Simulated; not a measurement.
# NaZn4As3, a composed functional: a self-consistent calculation at fixed positions

Program: an electronic-structure code (development build), plane waves with its own PAW datasets. The cell is a slab in vacuum. It was generated, and needn't be a real material.

## Input

Lengths are in Å, energies in eV and positions fractional. Keys for the starting density, mixing and convergence are left out.

```yaml
crystal:
  lattice:
    - [4.043549, 0.0, 0.0]
    - [-0.005082, 11.614464, 0.0]
    - [0.0, 0.0, 12.074779]
  atoms:
    - { symbol: Na, position: [0.21176, 0.561247, 0.113754] }
    - { symbol: Zn, position: [0.332072, 0.860639, 0.212889] }
    - { symbol: Zn, position: [0.323008, 0.273618, 0.056652] }
    - { symbol: Zn, position: [0.74562, 0.167027, 0.182254] }
    - { symbol: Zn, position: [0.75915, 0.938497, 0.073389] }
    - { symbol: As, position: [0.693461, 0.390076, 0.09954] }
    - { symbol: As, position: [0.732386, 0.732651, 0.137084] }
    - { symbol: As, position: [0.237898, 0.055008, 0.112333] }
kpoints:
  mp_grid: { grid: [5, 2, 1], shift: [0.0, 0.0, 0.0] }
magnetization:
  spin_polarized: false
scf:
  occupations: { method: fermi_dirac }
  lower_state_search: "off"
hamiltonian:
  pseudopotentials: { kind: paw }
  xc:
    exchange: { pbe: { weight: 1.0, kappa: 1.033, mu: 0.1801 } }
    correlation: pbe
basis:
  ecutwfc: 420
```

## Result

- Free energy: -29207.4989 eV per cell, -3650.9374 eV per atom (its zero depends on the PAW datasets)
- Energy extrapolated to zero smearing: -29207.4584 eV per cell
- Valence electrons: 102
- k-points at the start of the run: 6
- Spin: not polarised

Electrons near each atom are the smooth valence density's integral over a sphere (radii in Å: Na 1.40, Zn 1.40, As 1.40). The spheres may overlap, only waves up to 11 Å⁻¹ are summed, and the values aren't ionic charges.

| Atom | Electrons |
|---|---|
| Na 1 | 8.28 |
| Zn 2 | 11.13 |
| Zn 3 | 11.44 |
| Zn 4 | 11.10 |
| Zn 5 | 11.28 |
| As 6 | 14.17 |
| As 7 | 13.99 |
| As 8 | 14.21 |

Long-wave Fourier components of the smooth valence density, as its integral over the cell times exp(-iG·r), in electrons:

| h k l | d, Å | Re | Im |
|---|---|---|---|
| 0 0 1 | 12.075 | 67.9 | -66.0 |
| 0 1 0 | 11.614 | 15.0 | -4.73 |
| 0 1 1 | 8.371 | 8.09 | -20.2 |
| 0 1 -1 | 8.371 | 4.28 | 4.03 |
| 0 0 2 | 6.037 | 3.38 | -76.0 |
| 0 2 0 | 5.807 | -4.49 | 8.16 |
| 0 1 2 | 5.357 | -10.1 | -19.2 |
| 0 1 -2 | 5.357 | -3.43 | -3.89 |
| 0 2 1 | 5.233 | 2.78 | 11.1 |
| 0 2 -1 | 5.233 | -2.28 | 1.41 |
| 0 2 2 | 4.185 | 7.96 | 5.52 |
| 0 2 -2 | 4.185 | 5.34 | 5.37 |
| 1 0 0 | 4.043 | -11.6 | 6.34 |
| 0 0 3 | 4.025 | -32.9 | -41.6 |

This state isn't known to be the ground state.
